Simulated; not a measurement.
# B3P6LiSr4, PBE: a self-consistent calculation at fixed positions

Program: an electronic-structure code (development build), plane waves with its own PAW datasets. The cell is a known structure type with other elements put in, at an estimated volume. It was generated, and needn't be a real material.

## Input

Lengths are in Å, energies in eV and positions fractional. Keys for the starting density, mixing and convergence are left out.

```yaml
crystal:
  lattice:
    - [-4.045793, 4.045793, 4.045793]
    - [4.045793, -4.045793, 4.045793]
    - [4.045793, 4.045793, -4.045793]
  atoms:
    - { symbol: B, position: [0.0, 0.5, 0.5] }
    - { symbol: B, position: [0.5, 0.0, 0.5] }
    - { symbol: B, position: [0.5, 0.5, 0.0] }
    - { symbol: P, position: [0.0, 0.3179, 0.3179] }
    - { symbol: P, position: [0.3179, 0.0, 0.3179] }
    - { symbol: P, position: [0.0, 0.6821, 0.6821] }
    - { symbol: P, position: [0.6821, 0.0, 0.6821] }
    - { symbol: P, position: [0.3179, 0.3179, 0.0] }
    - { symbol: P, position: [0.6821, 0.6821, 0.0] }
    - { symbol: Li, position: [0.0, 0.0, 0.0] }
    - { symbol: Sr, position: [0.5, 0.5, 0.5] }
    - { symbol: Sr, position: [0.5, 0.0, 0.0] }
    - { symbol: Sr, position: [0.0, 0.0, 0.5] }
    - { symbol: Sr, position: [0.0, 0.5, 0.0] }
kpoints:
  mp_grid: { grid: [3, 3, 3], shift: [0.5, 0.5, 0.5] }
magnetization:
  spin_polarized: false
scf:
  occupations: { method: fermi_dirac }
  lower_state_search: "off"
hamiltonian:
  pseudopotentials: { kind: paw }
  xc: pbe
basis:
  ecutwfc: 420
```

## Result

- Free energy: -19379.0199 eV per cell, -1384.2157 eV per atom (its zero depends on the PAW datasets)
- Energy extrapolated to zero smearing: -19379.0191 eV per cell
- Valence electrons: 82
- k-points at the start of the run: 4
- Spin: not polarised

Electrons near each atom are the smooth valence density's integral over a sphere (radii in Å: B 1.15, P 1.39, Li 1.40, Sr 1.40). The spheres may overlap, only waves up to 11 Å⁻¹ are summed, and the values aren't ionic charges.

| Atom | Electrons |
|---|---|
| B 1 | 4.12 |
| B 2 | 4.12 |
| B 3 | 4.12 |
| P 4 | 5.39 |
| P 5 | 5.39 |
| P 6 | 5.39 |
| P 7 | 5.39 |
| P 8 | 5.39 |
| P 9 | 5.39 |
| Li 10 | 2.92 |
| Sr 11 | 8.17 |
| Sr 12 | 8.17 |
| Sr 13 | 8.17 |
| Sr 14 | 8.17 |

Long-wave Fourier components of the smooth valence density, as its integral over the cell times exp(-iG·r), in electrons:

| h k l | d, Å | Re | Im |
|---|---|---|---|
| 0 0 1 | 5.722 | 1.40 | 0.00 |
| 0 1 0 | 5.722 | 1.40 | 0.00 |
| 0 1 -1 | 5.722 | 1.40 | 0.00 |
| 1 0 0 | 5.722 | 1.40 | 0.00 |
| 1 0 -1 | 5.722 | 1.40 | 0.00 |
| 1 -1 0 | 5.722 | 1.40 | 0.00 |
| 1 1 -1 | 4.046 | -8.51 | 0.00 |
| 1 -1 1 | 4.046 | -8.51 | 0.00 |
| 1 -1 -1 | 4.046 | -8.51 | 0.00 |
| 0 1 1 | 3.303 | -6.61 | 0.00 |
| 0 1 -2 | 3.303 | -6.61 | 0.00 |
| 0 2 -1 | 3.303 | -6.61 | 0.00 |
| 1 0 1 | 3.303 | -6.61 | 0.00 |
| 1 0 -2 | 3.303 | -6.61 | 0.00 |

This state isn't known to be the ground state.
